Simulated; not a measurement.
# Au6Ge2Sr2, PBE: a self-consistent calculation at fixed positions

Program: an electronic-structure code (development build), plane waves with its own PAW datasets. The cell is strained, with displaced atoms. It was generated, and needn't be a real material.

## Input

Lengths are in Å, energies in eV and positions fractional. Keys for the starting density, mixing and convergence are left out.

```yaml
crystal:
  lattice:
    - [6.185039, -0.090715, -0.04127]
    - [-0.090715, 6.161, 0.051401]
    - [-0.036142, 0.045013, 5.4046]
  atoms:
    - { symbol: Au, position: [0.012877, 0.50015, 0.456035] }
    - { symbol: Au, position: [0.00627, 0.980851, 0.492993] }
    - { symbol: Au, position: [0.500973, 0.990193, 0.513648] }
    - { symbol: Au, position: [0.518446, 0.538472, 0.525789] }
    - { symbol: Au, position: [0.235622, 0.228259, 0.835216] }
    - { symbol: Au, position: [0.752529, 0.734922, 0.151462] }
    - { symbol: Ge, position: [0.254734, 0.256044, 0.263109] }
    - { symbol: Ge, position: [0.77049, 0.769932, 0.708905] }
    - { symbol: Sr, position: [0.241633, 0.786945, 0.011829] }
    - { symbol: Sr, position: [0.796165, 0.266165, 0.024932] }
kpoints:
  mp_grid: { grid: [3, 3, 4], shift: [0.0, 0.0, 0.5] }
magnetization:
  spin_polarized: false
scf:
  occupations: { method: fermi_dirac }
  lower_state_search: "off"
hamiltonian:
  pseudopotentials: { kind: paw }
  xc: pbe
basis:
  ecutwfc: 420
```

## Result

- Free energy: -94577.4852 eV per cell, -9457.7485 eV per atom (its zero depends on the PAW datasets)
- Energy extrapolated to zero smearing: -94577.4265 eV per cell
- Valence electrons: 162
- k-points at the start of the run: 18
- Spin: not polarised

Electrons near each atom are the smooth valence density's integral over a sphere (radii in Å: Au 1.40, Ge 1.40, Sr 1.40). The spheres may overlap, only waves up to 11 Å⁻¹ are summed, and the values aren't ionic charges.

| Atom | Electrons |
|---|---|
| Au 1 | 17.99 |
| Au 2 | 18.11 |
| Au 3 | 17.96 |
| Au 4 | 17.97 |
| Au 5 | 18.04 |
| Au 6 | 18.04 |
| Ge 7 | 13.41 |
| Ge 8 | 13.79 |
| Sr 9 | 8.10 |
| Sr 10 | 8.10 |

Long-wave Fourier components of the smooth valence density, as its integral over the cell times exp(-iG·r), in electrons:

| h k l | d, Å | Re | Im |
|---|---|---|---|
| 1 0 0 | 6.183 | 5.78 | -0.34 |
| 0 1 0 | 6.158 | 3.16 | 6.90 |
| 0 0 1 | 5.404 | -35.5 | -2.50 |
| 1 -1 0 | 4.428 | 39.9 | -1.21 |
| 1 1 0 | 4.301 | -40.2 | -8.17 |
| 0 1 1 | 4.095 | 0.81 | -0.09 |
| 1 0 -1 | 4.095 | 0.79 | 4.57 |
| 1 0 1 | 4.043 | 4.90 | -7.04 |
| 0 1 -1 | 4.029 | -1.23 | -13.8 |
| 1 -1 -1 | 3.461 | 1.02 | -8.70 |
| 1 -1 1 | 3.390 | -0.20 | 2.41 |
| 1 1 1 | 3.369 | 0.36 | 0.30 |
| 1 1 -1 | 3.361 | -0.88 | -5.56 |
| 2 0 0 | 3.091 | -4.27 | -2.40 |

This state isn't known to be the ground state.
